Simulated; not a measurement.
# Ce2, a composed functional: a self-consistent calculation at fixed positions

Program: an electronic-structure code (development build), plane waves with its own PAW datasets. The cell is strained, with displaced atoms. It was generated, and needn't be a real material.

## Input

Lengths are in Å, energies in eV and positions fractional. Keys for the starting density, mixing and convergence are left out.

```yaml
crystal:
  lattice:
    - [1.54512339, 2.99421529, -0.0032575]
    - [1.53847036, -2.99078855, 0.0052581]
    - [-0.00339211, 0.00743679, -5.2218452]
  atoms:
    - { symbol: Ce, position: [0.097235, 0.88305375, 0.74942941] }
    - { symbol: Ce, position: [0.91240304, 0.09923642, 0.25893058] }
kpoints:
  mp_grid: { grid: [4, 4, 2], shift: [0, 0, 0] }
magnetization:
  spin_polarized: false
scf:
  occupations: { method: fermi_dirac }
hamiltonian:
  pseudopotentials: { kind: paw }
  xc:
    exchange: pbe
    correlation: pbe
    exx: { coeff: 0.225, omega: 0.326 }
basis:
  ecutwfc: 420
```

## Result

The hybrid ran on the mesh above. Its free energy and density were then corrected to a 7×7×4 mesh, by adding the change that a PBE run showed between the two meshes.

- Free energy: -13156.1104 eV per cell, -6578.0552 eV per atom (its zero depends on the PAW datasets)
- Valence electrons: 24
- k-points at the start of the run: 20
- Spin: not polarised

Electrons near each atom are the smooth valence density's integral over a sphere (radii in Å: Ce 1.40). The spheres may overlap, only waves up to 11 Å⁻¹ are summed, and the values aren't ionic charges.

| Atom | Electrons |
|---|---|
| Ce 1 | 9.70 |
| Ce 2 | 9.70 |

Long-wave Fourier components of the smooth valence density, as its integral over the cell times exp(-iG·r), in electrons:

| h k l | d, Å | Re | Im |
|---|---|---|---|
| 0 0 1 | 5.222 | -0.53 | 0.01 |
| 1 -1 0 | 2.993 | 2.77 | -0.24 |
| 1 0 0 | 2.744 | 6.31 | -0.19 |
| 0 1 0 | 2.739 | 5.84 | 0.33 |
| 0 0 2 | 2.611 | -6.60 | 0.35 |
| 1 -1 1 | 2.600 | 6.09 | -0.69 |
| 1 -1 -1 | 2.593 | -6.22 | 0.37 |
| 1 0 1 | 2.429 | 2.84 | -0.16 |
| 1 0 -1 | 2.429 | -3.16 | 0.01 |
| 0 1 -1 | 2.428 | 3.28 | 0.27 |
| 0 1 1 | 2.423 | -3.56 | -0.10 |
| 1 -1 2 | 1.970 | -0.85 | 0.12 |
| 1 -1 -2 | 1.965 | -0.58 | 0.02 |
| 0 1 -2 | 1.892 | -1.60 | -0.17 |

This state isn't known to be the ground state.
